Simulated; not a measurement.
# Zn2GaCuS4Se, PBE: a self-consistent calculation at fixed positions

Program: an electronic-structure code (development build), plane waves with its own PAW datasets. The cell is a crystal's, with a point defect. It was generated, and needn't be a real material.

## Input

Lengths are in Å, energies in eV and positions fractional. Keys for the starting density, mixing and convergence are left out.

```yaml
crystal:
  lattice:
    - [0.004356, 5.655322, -0.020912]
    - [5.669964, 0.004356, 0.011052]
    - [2.82625, 2.850482, -5.634592]
  atoms:
    - { symbol: Zn, position: [0.757953, 0.252456, 0.500463] }
    - { symbol: Zn, position: [0.255318, 0.752835, 0.496688] }
    - { symbol: Ga, position: [0.997222, 0.011004, 0.995936] }
    - { symbol: Cu, position: [0.493241, 0.495699, 0.994892] }
    - { symbol: S, position: [0.626136, 0.634591, 0.252044] }
    - { symbol: S, position: [0.372395, 0.879905, 0.746644] }
    - { symbol: S, position: [0.124601, 0.121637, 0.253964] }
    - { symbol: S, position: [0.885002, 0.361511, 0.74375] }
    - { symbol: Se, position: [0.011838, 0.503139, 0.063115] }
kpoints:
  mp_grid: { grid: [4, 4, 3], shift: [0.5, 0.5, 0.0] }
magnetization:
  spin_polarized: false
scf:
  occupations: { method: fermi_dirac }
  lower_state_search: "off"
hamiltonian:
  pseudopotentials: { kind: paw }
  xc: pbe
basis:
  ecutwfc: 420
```

## Result

- Free energy: -26123.1524 eV per cell, -2902.5725 eV per atom (its zero depends on the PAW datasets)
- Energy extrapolated to zero smearing: -26123.1009 eV per cell
- Valence electrons: 96
- k-points at the start of the run: 24
- Spin: not polarised

Electrons near each atom are the smooth valence density's integral over a sphere (radii in Å: Zn 1.40, Ga 1.40, Cu 1.40, S 1.32, Se 1.40). The spheres may overlap, only waves up to 11 Å⁻¹ are summed, and the values aren't ionic charges.

| Atom | Electrons |
|---|---|
| Zn 1 | 11.31 |
| Zn 2 | 11.19 |
| Ga 3 | 11.96 |
| Cu 4 | 18.33 |
| S 5 | 5.43 |
| S 6 | 5.40 |
| S 7 | 5.47 |
| S 8 | 5.36 |
| Se 9 | 15.41 |

Long-wave Fourier components of the smooth valence density, as its integral over the cell times exp(-iG·r), in electrons:

| h k l | d, Å | Re | Im |
|---|---|---|---|
| 0 0 1 | 5.630 | 20.1 | -4.82 |
| 0 1 0 | 5.072 | -19.1 | -1.05 |
| 1 0 1 | 5.069 | 5.95 | -6.78 |
| 0 1 1 | 5.056 | -17.6 | 4.28 |
| 1 0 0 | 5.039 | 8.05 | -1.79 |
| 1 1 1 | 4.007 | -3.81 | 8.81 |
| 1 -1 0 | 4.001 | -5.51 | 2.82 |
| 1 -1 1 | 3.273 | 31.5 | -5.44 |
| 1 1 2 | 3.268 | 34.7 | 22.1 |
| 1 1 0 | 3.261 | 30.4 | -11.3 |
| 1 -1 -1 | 3.249 | 31.4 | 7.67 |
| 1 0 2 | 3.138 | 2.04 | -9.39 |
| 0 1 -1 | 3.135 | -16.8 | -4.90 |
| 0 1 2 | 3.124 | -14.0 | 6.68 |

This state isn't known to be the ground state.
